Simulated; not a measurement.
# Ag2Fe2S4, PBE with on-site exact exchange: a self-consistent calculation at fixed positions

Program: an electronic-structure code (development build), plane waves with its own PAW datasets. The cell is strained, with displaced atoms. It was generated, and needn't be a real material.

## Input

Lengths are in Å, energies in eV and positions fractional. Keys for the starting density, mixing and convergence are left out.

```yaml
crystal:
  lattice:
    - [0.114675, 5.318107, -0.032166]
    - [5.560641, 0.114675, 0.011343]
    - [2.826342, 2.748479, -5.171476]
  symmetry: { detect: false, time_reversal: true }
  atoms:
    - { symbol: Ag, position: [0.96809, 0.997867, 0.013196] }
    - { symbol: Ag, position: [0.761645, 0.264705, 0.489142] }
    - { symbol: Fe, position: [0.514483, 0.492764, 0.983318], spin: 4.0 }
    - { symbol: Fe, position: [0.276461, 0.752793, 0.474176], spin: 4.0 }
    - { symbol: S, position: [0.32831, 0.427577, 0.776796] }
    - { symbol: S, position: [0.586239, 0.128656, 0.247323] }
    - { symbol: S, position: [0.867786, 0.870548, 0.743885] }
    - { symbol: S, position: [0.173507, 0.596166, 0.267718] }
kpoints:
  mp_grid: { grid: [4, 4, 4], shift: [0.0, 0.0, 0.0] }
magnetization:
  spin_polarized: true
scf:
  occupations: { method: fermi_dirac, width: 0.0438 }
  lower_state_search: standard
hamiltonian:
  pseudopotentials: { kind: paw }
  xc: pbe
  hubbard:
    projectors: all-electron-ortho-atomic
    sites: [{ species: Fe, l: d, exx: { coeff: 0.24 } }]
total_charge: -2
basis:
  ecutwfc: 420
```

## Result

- Free energy: -27715.9498 eV per cell, -3464.4937 eV per atom (its zero depends on the PAW datasets)
- Energy extrapolated to zero smearing: -27715.9498 eV per cell
- Valence electrons: 96
- k-points at the start of the run: 36
- Spin: collinear
- Total spin moment of the cell: about 0.0 μB

Electrons near each atom are the smooth valence density's integral over a sphere (radii in Å: Ag 1.40, Fe 1.40, S 1.32). The spheres may overlap, only waves up to 11 Å⁻¹ are summed, and the values aren't ionic charges. The spin moments are the program's own, from other spheres that don't overlap.

| Atom | Electrons | Spin moment, μB |
|---|---|---|
| Ag 1 | 18.39 | 0.00 |
| Ag 2 | 18.38 | 0.00 |
| Fe 3 | 16.08 | 3.05 |
| Fe 4 | 16.09 | -3.04 |
| S 5 | 5.81 | -0.01 |
| S 6 | 5.90 | 0.00 |
| S 7 | 5.72 | -0.01 |
| S 8 | 5.80 | 0.01 |

Long-wave Fourier components of the smooth valence density, as its integral over the cell times exp(-iG·r), in electrons:

| h k l | d, Å | Re | Im |
|---|---|---|---|
| 0 0 1 | 5.161 | 0.25 | -3.29 |
| 0 1 0 | 4.902 | -0.50 | -2.01 |
| 0 1 1 | 4.883 | 2.41 | -1.86 |
| 1 0 1 | 4.749 | 0.33 | 1.78 |
| 1 0 0 | 4.701 | 0.05 | 4.52 |
| 1 1 1 | 3.924 | -0.19 | 4.77 |
| 1 -1 0 | 3.762 | -0.38 | 5.51 |
| 1 1 2 | 3.133 | 48.1 | -7.32 |
| 1 1 0 | 3.115 | 48.1 | 9.37 |
| 1 -1 1 | 3.058 | 47.8 | 12.5 |
| 1 -1 -1 | 3.023 | 48.4 | -13.2 |
| 0 1 -1 | 2.931 | 2.10 | 2.83 |
| 0 1 2 | 2.919 | -0.60 | -8.19 |
| 1 0 2 | 2.905 | 4.14 | 1.43 |

This state isn't known to be the ground state.
